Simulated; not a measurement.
# Ba3Ir2O8, a composed functional: a self-consistent calculation at fixed positions

Program: an electronic-structure code (development build), plane waves with its own PAW datasets. The cell is a known structure type with other elements put in, at an estimated volume. It was generated, and needn't be a real material.

## Input

Lengths are in Å, energies in eV and positions fractional. Keys for the starting density, mixing and convergence are left out.

```yaml
crystal:
  lattice:
    - [5.677517, 0.0, 0.0]
    - [-2.838759, 4.916886, 0.0]
    - [-2.838759, 1.638965, 7.106381]
  atoms:
    - { symbol: Ba, position: [0.0, 0.0, 0.0] }
    - { symbol: Ir, position: [0.40708, 0.59292, 0.22124] }
    - { symbol: Ir, position: [0.59292, 0.40708, 0.77876] }
    - { symbol: Ba, position: [0.20692, 0.79308, 0.62076] }
    - { symbol: Ba, position: [0.79308, 0.20692, 0.37924] }
    - { symbol: O, position: [0.72713, 0.75812, 0.69614] }
    - { symbol: O, position: [0.24188, 0.27287, 0.69614] }
    - { symbol: O, position: [0.72713, 0.27287, 0.69614] }
    - { symbol: O, position: [0.75812, 0.72713, 0.30386] }
    - { symbol: O, position: [0.27287, 0.24188, 0.30386] }
    - { symbol: O, position: [0.27287, 0.72713, 0.30386] }
    - { symbol: O, position: [0.32914, 0.67086, 0.98742] }
    - { symbol: O, position: [0.67086, 0.32914, 0.01258] }
kpoints:
  mp_grid: { grid: [4, 4, 3], shift: [0.0, 0.0, 0.0] }
magnetization:
  spin_polarized: false
scf:
  occupations: { method: fermi_dirac }
  lower_state_search: "off"
hamiltonian:
  pseudopotentials: { kind: paw }
  xc: { exchange: { b88: 0.26, rpw86: 0.74 }, correlation: vwn5 }
basis:
  ecutwfc: 420
```

## Result

- Free energy: -47005.4740 eV per cell, -3615.8057 eV per atom (its zero depends on the PAW datasets)
- Energy extrapolated to zero smearing: -47005.4685 eV per cell
- Valence electrons: 112
- k-points at the start of the run: 17
- Spin: not polarised

Electrons near each atom are the smooth valence density's integral over a sphere (radii in Å: Ba 1.40, Ir 1.40, O 0.95). The spheres may overlap, only waves up to 11 Å⁻¹ are summed, and the values aren't ionic charges.

| Atom | Electrons |
|---|---|
| Ba 1 | 7.39 |
| Ir 2 | 18.69 |
| Ir 3 | 18.69 |
| Ba 4 | 7.42 |
| Ba 5 | 7.42 |
| O 6 | 5.94 |
| O 7 | 5.94 |
| O 8 | 5.94 |
| O 9 | 5.94 |
| O 10 | 5.94 |
| O 11 | 5.94 |
| O 12 | 5.96 |
| O 13 | 5.96 |

Long-wave Fourier components of the smooth valence density, as its integral over the cell times exp(-iG·r), in electrons:

| h k l | d, Å | Re | Im |
|---|---|---|---|
| 0 0 1 | 7.106 | 1.76 | 0.00 |
| 1 -1 -1 | 4.791 | -20.2 | 0.00 |
| 0 1 0 | 4.791 | -20.2 | 0.00 |
| 1 0 0 | 4.791 | -20.2 | 0.00 |
| 1 -1 0 | 4.465 | 10.8 | 0.00 |
| 0 1 1 | 4.465 | 10.8 | 0.00 |
| 1 0 -1 | 4.465 | 10.8 | 0.00 |
| 0 1 -1 | 3.614 | -19.3 | 0.00 |
| 1 -1 -2 | 3.614 | -19.3 | 0.00 |
| 1 0 1 | 3.614 | -19.3 | 0.00 |
| 0 0 2 | 3.553 | -29.5 | 0.00 |
| 0 1 2 | 3.221 | 21.8 | 0.00 |
| 1 0 -2 | 3.221 | 21.8 | 0.00 |
| 1 -1 1 | 3.221 | 21.8 | 0.00 |

This state isn't known to be the ground state.
